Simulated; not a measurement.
# Cr6Al3B6, r2SCAN: a self-consistent calculation at fixed positions

Program: an electronic-structure code (development build), plane waves with its own PAW datasets. The cell is a slab in vacuum. It was generated, and needn't be a real material.

## Input

Lengths are in Å, energies in eV and positions fractional. Keys for the starting density, mixing and convergence are left out.

```yaml
crystal:
  lattice:
    - [8.313227, 0.0, 0.0]
    - [0.544052, -2.997722, 0.0]
    - [0.0, 0.0, 17.198155]
  atoms:
    - { symbol: Cr, position: [0.486576, 0.251277, 0.103145] }
    - { symbol: Cr, position: [0.207358, 0.341124, 0.221385] }
    - { symbol: Cr, position: [0.942417, 0.549809, 0.343393] }
    - { symbol: Cr, position: [0.282245, 0.81488, 0.010544] }
    - { symbol: Cr, position: [0.019351, 0.013438, 0.125499] }
    - { symbol: Cr, position: [0.767788, 0.13072, 0.243586] }
    - { symbol: Al, position: [0.748864, 0.644428, 0.109994] }
    - { symbol: Al, position: [0.490378, 0.767429, 0.232032] }
    - { symbol: Al, position: [0.194375, 0.913917, 0.353071] }
    - { symbol: B, position: [0.210571, 0.367291, 0.09006] }
    - { symbol: B, position: [0.94521, 0.513442, 0.210768] }
    - { symbol: B, position: [0.671549, 0.693694, 0.329347] }
    - { symbol: B, position: [0.551927, 0.752982, 0.015302] }
    - { symbol: B, position: [0.297902, 0.844886, 0.131288] }
    - { symbol: B, position: [0.021753, 0.009555, 0.248724] }
kpoints:
  mp_grid: { grid: [3, 6, 1], shift: [0.5, 0.0, 0.0] }
magnetization:
  spin_polarized: false
scf:
  occupations: { method: fermi_dirac }
  lower_state_search: "off"
hamiltonian:
  pseudopotentials: { kind: paw }
  xc: r2scan
basis:
  ecutwfc: 500
```

## Result

- Free energy: -22847.6646 eV per cell, -1523.1776 eV per atom (its zero depends on the PAW datasets)
- Energy extrapolated to zero smearing: -22847.4040 eV per cell
- Valence electrons: 111
- k-points at the start of the run: 10
- Spin: not polarised

Electrons near each atom are the smooth valence density's integral over a sphere (radii in Å: Cr 1.40, Al 1.40, B 1.15). The spheres may overlap, only waves up to 11 Å⁻¹ are summed, and the values aren't ionic charges.

| Atom | Electrons |
|---|---|
| Cr 1 | 13.79 |
| Cr 2 | 13.91 |
| Cr 3 | 13.42 |
| Cr 4 | 13.52 |
| Cr 5 | 13.82 |
| Cr 6 | 13.85 |
| Al 7 | 2.26 |
| Al 8 | 2.26 |
| Al 9 | 2.06 |
| B 10 | 3.25 |
| B 11 | 3.43 |
| B 12 | 2.49 |
| B 13 | 2.51 |
| B 14 | 3.28 |
| B 15 | 3.49 |

Long-wave Fourier components of the smooth valence density, as its integral over the cell times exp(-iG·r), in electrons:

| h k l | d, Å | Re | Im |
|---|---|---|---|
| 0 0 1 | 17.198 | 37.4 | -77.2 |
| 0 0 2 | 8.599 | -19.7 | -26.7 |
| 1 0 0 | 8.180 | 14.2 | -11.8 |
| 1 0 1 | 7.387 | -11.2 | -37.6 |
| 1 0 -1 | 7.387 | -12.6 | -1.80 |
| 1 0 2 | 5.927 | -32.7 | -6.76 |
| 1 0 -2 | 5.927 | -5.34 | -24.7 |
| 0 0 3 | 5.733 | 4.10 | -2.84 |
| 1 0 3 | 4.694 | -8.43 | 8.14 |
| 1 0 -3 | 4.694 | 7.78 | -7.01 |
| 0 0 4 | 4.300 | 1.57 | -10.5 |
| 2 0 0 | 4.090 | -0.73 | 5.01 |
| 2 0 1 | 3.979 | 0.57 | -0.81 |
| 2 0 -1 | 3.979 | -2.19 | -0.04 |

This state isn't known to be the ground state.
